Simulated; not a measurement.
# Ge4Mn4Dy4, PBE: a self-consistent calculation at fixed positions

Program: an electronic-structure code (development build), plane waves with its own PAW datasets. The cell is strained, with displaced atoms. It was generated, and needn't be a real material.

## Input

Lengths are in Å, energies in eV and positions fractional. Keys for the starting density, mixing and convergence are left out.

```yaml
crystal:
  lattice:
    - [7.242539, -0.079727, 0.114251]
    - [-0.046384, 4.123974, 0.030489]
    - [0.13138, 0.060262, 8.241691]
  atoms:
    - { symbol: Ge, position: [0.274568, 0.248923, 0.373066] }
    - { symbol: Ge, position: [0.221063, 0.739383, 0.870124] }
    - { symbol: Ge, position: [0.778188, 0.258177, 0.124769] }
    - { symbol: Ge, position: [0.720403, 0.756198, 0.62046] }
    - { symbol: Mn, position: [0.1125, 0.260359, 0.083693] }
    - { symbol: Mn, position: [0.388313, 0.745437, 0.573572] }
    - { symbol: Mn, position: [0.612999, 0.254954, 0.423519] }
    - { symbol: Mn, position: [0.879856, 0.745554, 0.918913] }
    - { symbol: Dy, position: [0.023955, 0.238317, 0.673877] }
    - { symbol: Dy, position: [0.478276, 0.747385, 0.172481] }
    - { symbol: Dy, position: [0.52574, 0.258929, 0.821167] }
    - { symbol: Dy, position: [0.977775, 0.755041, 0.331019] }
kpoints:
  mp_grid: { grid: [3, 5, 3], shift: [0.5, 0.5, 0.5] }
magnetization:
  spin_polarized: false
scf:
  occupations: { method: fermi_dirac }
  lower_state_search: "off"
hamiltonian:
  pseudopotentials: { kind: paw }
  xc: pbe
basis:
  ecutwfc: 420
```

## Result

- Free energy: -75184.0503 eV per cell, -6265.3375 eV per atom (its zero depends on the PAW datasets)
- Energy extrapolated to zero smearing: -75182.3528 eV per cell
- Valence electrons: 196
- k-points at the start of the run: 23
- Spin: not polarised

Electrons near each atom are the smooth valence density's integral over a sphere (radii in Å: Ge 1.40, Mn 1.40, Dy 1.40). The spheres may overlap, only waves up to 11 Å⁻¹ are summed, and the values aren't ionic charges.

| Atom | Electrons |
|---|---|
| Ge 1 | 13.07 |
| Ge 2 | 13.03 |
| Ge 3 | 13.06 |
| Ge 4 | 13.09 |
| Mn 5 | 14.30 |
| Mn 6 | 14.30 |
| Mn 7 | 14.30 |
| Mn 8 | 14.28 |
| Dy 9 | 17.91 |
| Dy 10 | 17.91 |
| Dy 11 | 17.93 |
| Dy 12 | 17.90 |

Long-wave Fourier components of the smooth valence density, as its integral over the cell times exp(-iG·r), in electrons:

| h k l | d, Å | Re | Im |
|---|---|---|---|
| 0 0 1 | 8.238 | -1.93 | 0.08 |
| 1 0 0 | 7.238 | -0.20 | 0.79 |
| 1 0 1 | 5.526 | 9.53 | 0.23 |
| 1 0 -1 | 5.353 | 11.1 | 0.96 |
| 0 1 0 | 4.123 | -2.21 | 0.06 |
| 0 0 2 | 4.119 | -8.49 | -0.15 |
| 0 1 1 | 3.710 | -4.44 | -0.05 |
| 0 1 -1 | 3.665 | -1.01 | -0.79 |
| 1 0 2 | 3.630 | 9.41 | 2.63 |
| 2 0 0 | 3.619 | 20.6 | -1.64 |
| 1 -1 0 | 3.618 | 2.30 | 1.29 |
| 1 1 0 | 3.548 | 1.54 | -0.17 |
| 1 0 -2 | 3.532 | -10.4 | 0.64 |
| 2 0 1 | 3.353 | 1.87 | 0.47 |

This state isn't known to be the ground state.
